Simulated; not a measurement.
# Al2HgSe4, r2SCAN: a self-consistent calculation at fixed positions

Program: an electronic-structure code (development build), plane waves with its own PAW datasets. The cell is strained, with displaced atoms. It was generated, and needn't be a real material.

## Input

Lengths are in Å, energies in eV and positions fractional. Keys for the starting density, mixing and convergence are left out.

```yaml
crystal:
  lattice:
    - [0.05368, 5.612649, 0.116316]
    - [5.62421, 0.05368, -0.009636]
    - [2.84801, 2.723736, -5.276567]
  atoms:
    - { symbol: Al, position: [0.754347, 0.253798, 0.493099] }
    - { symbol: Hg, position: [0.002067, 0.000103, 0.004646] }
    - { symbol: Se, position: [0.40335, 0.413529, 0.72367] }
    - { symbol: Se, position: [0.582326, 0.124274, 0.277957] }
    - { symbol: Se, position: [0.86762, 0.866856, 0.721551] }
    - { symbol: Se, position: [0.133703, 0.605061, 0.276205] }
    - { symbol: Al, position: [0.506431, 0.494357, 0.990021] }
kpoints:
  mp_grid: { grid: [4, 4, 4], shift: [0.0, 0.5, 0.0] }
magnetization:
  spin_polarized: false
scf:
  occupations: { method: fermi_dirac }
  lower_state_search: "off"
hamiltonian:
  pseudopotentials: { kind: paw }
  xc: r2scan
basis:
  ecutwfc: 500
```

## Result

- Free energy: -36826.5504 eV per cell, -5260.9358 eV per atom (its zero depends on the PAW datasets)
- Energy extrapolated to zero smearing: -36826.5504 eV per cell
- Valence electrons: 90
- k-points at the start of the run: 32
- Spin: not polarised

Electrons near each atom are the smooth valence density's integral over a sphere (radii in Å: Al 1.40, Hg 1.40, Se 1.40). The spheres may overlap, only waves up to 11 Å⁻¹ are summed, and the values aren't ionic charges.

| Atom | Electrons |
|---|---|
| Al 1 | 2.38 |
| Hg 2 | 18.68 |
| Se 3 | 15.26 |
| Se 4 | 15.27 |
| Se 5 | 15.25 |
| Se 6 | 15.22 |
| Al 7 | 2.42 |

Long-wave Fourier components of the smooth valence density, as its integral over the cell times exp(-iG·r), in electrons:

| h k l | d, Å | Re | Im |
|---|---|---|---|
| 0 0 1 | 5.327 | 7.36 | -0.45 |
| 1 0 0 | 5.049 | 10.3 | 0.25 |
| 0 1 1 | 4.981 | 11.1 | -0.93 |
| 0 1 0 | 4.965 | 11.3 | 0.29 |
| 1 0 1 | 4.880 | 10.1 | -1.53 |
| 1 1 1 | 4.010 | 15.8 | -0.79 |
| 1 -1 0 | 3.933 | 15.5 | -0.55 |
| 1 1 0 | 3.245 | 14.2 | 44.3 |
| 1 -1 -1 | 3.213 | 15.8 | -44.2 |
| 1 1 2 | 3.163 | 14.3 | -44.5 |
| 1 -1 1 | 3.117 | 12.2 | 43.1 |
| 1 0 -1 | 3.058 | 17.4 | -0.68 |
| 0 1 2 | 3.008 | 16.5 | -2.17 |
| 0 1 -1 | 2.997 | 15.8 | 1.55 |

This state isn't known to be the ground state.
